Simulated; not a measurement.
# Sb3As2S4, PBE: a self-consistent calculation at fixed positions

Program: an electronic-structure code (development build), plane waves with its own PAW datasets. The cell is a crystal's, with a point defect. It was generated, and needn't be a real material.

## Input

Lengths are in Å, energies in eV and positions fractional. Keys for the starting density, mixing and convergence are left out.

```yaml
crystal:
  lattice:
    - [-0.007941, 4.101184, -0.015953]
    - [5.529174, -2.061373, -0.082086]
    - [0.136837, 2.096207, -11.760913]
  atoms:
    - { symbol: Sb, position: [0.97721, 0.749703, 0.82762] }
    - { symbol: Sb, position: [0.791051, 0.231238, 0.606957] }
    - { symbol: Sb, position: [0.168289, 0.768356, 0.409188] }
    - { symbol: As, position: [0.407629, 0.791351, 0.98333] }
    - { symbol: As, position: [0.610202, 0.213551, 0.020583] }
    - { symbol: S, position: [0.218828, 0.193693, 0.76367] }
    - { symbol: S, position: [0.764794, 0.796843, 0.23904] }
    - { symbol: S, position: [0.564169, 0.771516, 0.590433] }
    - { symbol: S, position: [0.404835, 0.221263, 0.412002] }
kpoints:
  mp_grid: { grid: [5, 3, 2], shift: [0.5, 0.0, 0.0] }
magnetization:
  spin_polarized: false
scf:
  occupations: { method: fermi_dirac, width: 0.1228 }
  lower_state_search: "off"
hamiltonian:
  pseudopotentials: { kind: paw }
  xc: pbe
total_charge: 1
basis:
  ecutwfc: 420
```

## Result

- Free energy: -32777.8361 eV per cell, -3641.9818 eV per atom (its zero depends on the PAW datasets)
- Energy extrapolated to zero smearing: -32777.6678 eV per cell
- Valence electrons: 98
- k-points at the start of the run: 16
- Spin: not polarised

Electrons near each atom are the smooth valence density's integral over a sphere (radii in Å: Sb 1.40, As 1.40, S 1.32). The spheres may overlap, only waves up to 11 Å⁻¹ are summed, and the values aren't ionic charges.

| Atom | Electrons |
|---|---|
| Sb 1 | 12.86 |
| Sb 2 | 12.77 |
| Sb 3 | 12.75 |
| As 4 | 13.88 |
| As 5 | 13.53 |
| S 6 | 5.17 |
| S 7 | 4.90 |
| S 8 | 5.12 |
| S 9 | 5.07 |

Long-wave Fourier components of the smooth valence density, as its integral over the cell times exp(-iG·r), in electrons:

| h k l | d, Å | Re | Im |
|---|---|---|---|
| 0 0 1 | 11.749 | 3.50 | 13.4 |
| 0 0 2 | 5.874 | 21.2 | 9.09 |
| 0 1 0 | 5.524 | 13.6 | 12.4 |
| 0 1 1 | 5.054 | 6.85 | 5.14 |
| 0 1 -1 | 4.945 | -1.11 | 4.59 |
| 0 1 2 | 4.082 | -21.8 | -3.91 |
| 0 1 -2 | 3.969 | 30.5 | -4.05 |
| 0 0 3 | 3.916 | 16.2 | -2.68 |
| 1 -1 0 | 3.801 | -24.6 | -11.4 |
| 1 0 1 | 3.800 | -19.9 | 10.0 |
| 1 -1 1 | 3.798 | -4.11 | -2.11 |
| 1 0 0 | 3.779 | -5.41 | 2.84 |
| 1 0 2 | 3.471 | -0.71 | 8.78 |
| 1 -1 -1 | 3.458 | -3.16 | -1.73 |

This state isn't known to be the ground state.
